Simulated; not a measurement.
# F2Ba2O4PdAl2Cl2, LDA: a self-consistent calculation at fixed positions

Program: an electronic-structure code (development build), plane waves with its own PAW datasets. The cell is a stack of two films. It was generated, and needn't be a real material.

## Input

Lengths are in Å, energies in eV and positions fractional. Keys for the starting density, mixing and convergence are left out.

```yaml
crystal:
  lattice:
    - [7.801944, 0.036846, 0.126897]
    - [0.593437, 3.809761, -0.027411]
    - [0.129082, -0.075146, 7.612179]
  atoms:
    - { symbol: F, position: [0.120367, 0.597625, 0.207149] }
    - { symbol: F, position: [0.169288, 0.072811, 0.473344] }
    - { symbol: Ba, position: [0.920017, 0.203437, 0.25794] }
    - { symbol: Ba, position: [0.41075, 0.448902, 0.411537] }
    - { symbol: O, position: [0.556, 0.405346, 0.070062] }
    - { symbol: O, position: [0.65727, 0.878426, 0.327946] }
    - { symbol: Pd, position: [0.55784, 0.839047, 0.075932] }
    - { symbol: Al, position: [0.066628, 0.307065, 0.654691] }
    - { symbol: Al, position: [0.904436, 0.868445, 0.883676] }
    - { symbol: O, position: [0.917144, 0.343647, 0.881221] }
    - { symbol: O, position: [0.042115, 0.813171, 0.629854] }
    - { symbol: Cl, position: [0.297887, 0.305102, 0.880031] }
    - { symbol: Cl, position: [0.686142, 0.803232, 0.674521] }
kpoints:
  mp_grid: { grid: [3, 5, 3], shift: [0.5, 0.5, 0.0] }
magnetization:
  spin_polarized: true
scf:
  occupations: { method: fermi_dirac }
hamiltonian:
  pseudopotentials: { kind: paw }
  xc: lda
basis:
  ecutwfc: 420
```

## Result

- Free energy: -25333.4989 eV per cell, -1948.7307 eV per atom (its zero depends on the PAW datasets)
- Energy extrapolated to zero smearing: -25333.4255 eV per cell
- Valence electrons: 96
- k-points at the start of the run: 23
- Spin: collinear, with every site's spin moment under 0.01 μB

Electrons near each atom are the smooth valence density's integral over a sphere (radii in Å: F 0.96, Ba 1.40, O 0.95, Pd 1.40, Al 1.40, Cl 1.28). The spheres may overlap, only waves up to 11 Å⁻¹ are summed, and the values aren't ionic charges.

| Atom | Electrons |
|---|---|
| F 1 | 6.68 |
| F 2 | 6.80 |
| Ba 3 | 7.43 |
| Ba 4 | 7.36 |
| O 5 | 5.75 |
| O 6 | 5.50 |
| Pd 7 | 17.87 |
| Al 8 | 3.15 |
| Al 9 | 2.43 |
| O 10 | 5.68 |
| O 11 | 5.68 |
| Cl 12 | 6.14 |
| Cl 13 | 6.17 |

Long-wave Fourier components of the smooth valence density, as its integral over the cell times exp(-iG·r), in electrons:

| h k l | d, Å | Re | Im |
|---|---|---|---|
| 1 0 0 | 7.699 | -5.66 | 3.30 |
| 0 0 1 | 7.608 | 7.58 | -13.9 |
| 1 0 1 | 5.511 | -11.8 | 19.1 |
| 1 0 -1 | 5.317 | -15.2 | -0.29 |
| 2 0 0 | 3.850 | 14.5 | -18.3 |
| 0 1 0 | 3.806 | 3.20 | 6.98 |
| 0 0 2 | 3.804 | 2.97 | -5.84 |
| 1 1 0 | 3.651 | -10.8 | -3.68 |
| 2 0 1 | 3.486 | 1.68 | -6.89 |
| 1 0 2 | 3.460 | -8.05 | 1.17 |
| 0 1 -1 | 3.431 | -10.4 | 0.13 |
| 2 0 -1 | 3.386 | 21.5 | 7.19 |
| 0 1 1 | 3.377 | -3.18 | 0.24 |
| 1 0 -2 | 3.363 | -19.2 | -11.2 |

This state isn't known to be the ground state.
